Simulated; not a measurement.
# F6CdPd, a composed functional: a self-consistent calculation at fixed positions

Program: an electronic-structure code (development build), plane waves with its own PAW datasets. The cell matches entry 1537401 of the Crystallography Open Database, at 0.980 times its volume per atom.

## Input

Lengths are in Å, energies in eV and positions fractional. Keys for the starting density, mixing and convergence are left out.

```yaml
crystal:
  lattice:
    - [5.045367, 0.0, 0.0]
    - [-2.522683, 4.369417, 0.0]
    - [-2.522683, 1.456472, 4.763968]
  atoms:
    - { symbol: F, position: [0.25, 0.083, 0.751] }
    - { symbol: F, position: [0.917, 0.416, 0.751] }
    - { symbol: F, position: [0.584, 0.75, 0.751] }
    - { symbol: F, position: [0.75, 0.917, 0.249] }
    - { symbol: F, position: [0.083, 0.584, 0.249] }
    - { symbol: F, position: [0.416, 0.25, 0.249] }
    - { symbol: Cd, position: [0.5, 0.5, 0.5] }
    - { symbol: Pd, position: [0.0, 0.0, 0.0] }
kpoints:
  mp_grid: { grid: [3, 3, 2], shift: [0, 0, 0] }
magnetization:
  spin_polarized: false
scf:
  occupations: { method: fermi_dirac, width: 0.0656 }
hamiltonian:
  pseudopotentials: { kind: paw }
  xc: { preset: r2scan0, exx: 0.089 }
basis:
  ecutwfc: 500
```

## Result

The hybrid ran on the mesh above. Its free energy and density were then corrected to a 4×4×4 mesh, by adding the change that an r2SCAN run showed between the two meshes.

- Free energy: -20106.6699 eV per cell, -2513.3337 eV per atom (its zero depends on the PAW datasets)
- Valence electrons: 80
- k-points at the start of the run: 10
- Spin: not polarised

Electrons near each atom are the smooth valence density's integral over a sphere (radii in Å: F 0.96, Cd 1.40, Pd 1.40). The spheres may overlap, only waves up to 11 Å⁻¹ are summed, and the values aren't ionic charges.

| Atom | Electrons |
|---|---|
| F 1 | 6.69 |
| F 2 | 6.69 |
| F 3 | 6.69 |
| F 4 | 6.69 |
| F 5 | 6.69 |
| F 6 | 6.69 |
| Cd 7 | 19.08 |
| Pd 8 | 17.06 |

Long-wave Fourier components of the smooth valence density, as its integral over the cell times exp(-iG·r), in electrons:

| h k l | d, Å | Re | Im |
|---|---|---|---|
| 0 0 1 | 4.764 | -1.83 | 0.00 |
| 1 -1 -1 | 4.178 | -2.09 | 0.00 |
| 0 1 0 | 4.178 | -2.09 | 0.00 |
| 1 0 0 | 4.178 | -2.09 | 0.00 |
| 0 1 1 | 3.728 | 28.0 | 0.00 |
| 1 0 -1 | 3.728 | 28.0 | 0.00 |
| 1 -1 0 | 3.728 | 28.0 | 0.00 |
| 1 -1 -2 | 2.766 | 23.3 | 0.00 |
| 0 1 -1 | 2.766 | 23.3 | 0.00 |
| 1 0 1 | 2.766 | 23.3 | 0.00 |
| 1 -2 -1 | 2.523 | 6.97 | 0.00 |
| 1 1 0 | 2.523 | 6.97 | 0.00 |
| 2 -1 -1 | 2.523 | 6.97 | 0.00 |
| 0 1 2 | 2.392 | -2.16 | 0.00 |

This state isn't known to be the ground state.
